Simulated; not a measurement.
# Cu5Se4Sn4, PBE: a self-consistent calculation at fixed positions

Program: an electronic-structure code (development build), plane waves with its own PAW datasets. The system is an isolated atom, molecule or cluster in a periodic box.

## Input

Lengths are in Å, energies in eV and positions fractional. Keys for the starting density, mixing and convergence are left out.

```yaml
crystal:
  lattice:
    - [17.468544, 0.0, 0.0]
    - [0.0, 17.762127, 0.0]
    - [0.0, 0.0, 17.321212]
  atoms:
    - { symbol: Cu, position: [0.50154507, 0.518682234, 0.544136451], spin: 1 }
    - { symbol: Se, position: [0.578523029, 0.520884022, 0.655700503] }
    - { symbol: Se, position: [0.394900878, 0.598530781, 0.537477516] }
    - { symbol: Se, position: [0.457693052, 0.394434186, 0.529049833] }
    - { symbol: Sn, position: [0.618696418, 0.644841468, 0.682017562] }
    - { symbol: Se, position: [0.574625017, 0.565410904, 0.430390926] }
    - { symbol: Sn, position: [0.558722363, 0.310089058, 0.505334256] }
    - { symbol: Sn, position: [0.315300522, 0.564997212, 0.650685774] }
    - { symbol: Cu, position: [0.369426377, 0.356473399, 0.612018379], spin: 1 }
    - { symbol: Cu, position: [0.318034481, 0.608262944, 0.42896906], spin: 1 }
    - { symbol: Cu, position: [0.684699478, 0.42876667, 0.645211374], spin: 1 }
    - { symbol: Sn, position: [0.509686233, 0.554965651, 0.317982438] }
    - { symbol: Cu, position: [0.632779718, 0.689910942, 0.459491098], spin: 1 }
kpoints:
  mp_grid: { grid: [1, 1, 1], shift: [0.0, 0.0, 0.0] }
magnetization:
  spin_polarized: true
scf:
  occupations: { method: fermi_dirac }
hamiltonian:
  pseudopotentials: { kind: paw }
  xc: pbe
basis:
  ecutwfc: 420
```

## Result

- Free energy: -79085.7849 eV per cell, -6083.5219 eV per atom (its zero depends on the PAW datasets)
- Energy extrapolated to zero smearing: -79085.5982 eV per cell
- Valence electrons: 215
- k-points at the start of the run: 1
- Spin: collinear

Electrons near each atom are the smooth valence density's integral over a sphere (radii in Å: Cu 1.40, Se 1.40, Sn 1.40). The spheres may overlap, only waves up to 11 Å⁻¹ are summed, and the values aren't ionic charges. The spin moments are the program's own, from other spheres that don't overlap.

| Atom | Electrons | Spin moment, μB |
|---|---|---|
| Cu 1 | 18.66 | 0.00 |
| Se 2 | 15.14 | 0.00 |
| Se 3 | 15.11 | 0.00 |
| Se 4 | 15.27 | 0.01 |
| Sn 5 | 12.16 | 0.03 |
| Se 6 | 15.19 | 0.01 |
| Sn 7 | 12.16 | 0.04 |
| Sn 8 | 12.09 | 0.10 |
| Cu 9 | 18.23 | 0.04 |
| Cu 10 | 18.13 | 0.05 |
| Cu 11 | 18.04 | 0.04 |
| Sn 12 | 12.25 | 0.03 |
| Cu 13 | 18.04 | 0.04 |

Long-wave Fourier components of the smooth valence density, as its integral over the cell times exp(-iG·r), in electrons:

| h k l | d, Å | Re | Im |
|---|---|---|---|
| 0 1 0 | 17.762 | -163 | 24.6 |
| 1 0 0 | 17.468 | -157 | 3.83 |
| 0 0 1 | 17.321 | -166 | 43.9 |
| 1 1 0 | 12.455 | 116 | -12.2 |
| 1 -1 0 | 12.455 | 125 | 14.9 |
| 0 1 1 | 12.401 | 139 | -52.5 |
| 0 1 -1 | 12.401 | 108 | 19.5 |
| 1 0 1 | 12.300 | 117 | -22.7 |
| 1 0 -1 | 12.300 | 130 | 28.1 |
| 1 1 1 | 10.112 | -92.7 | 17.0 |
| 1 1 -1 | 10.112 | -87.4 | -16.7 |
| 1 -1 1 | 10.112 | -77.5 | 9.93 |
| 1 -1 -1 | 10.112 | -112 | -36.9 |
| 0 2 0 | 8.881 | 55.5 | -38.5 |

This state isn't known to be the ground state.
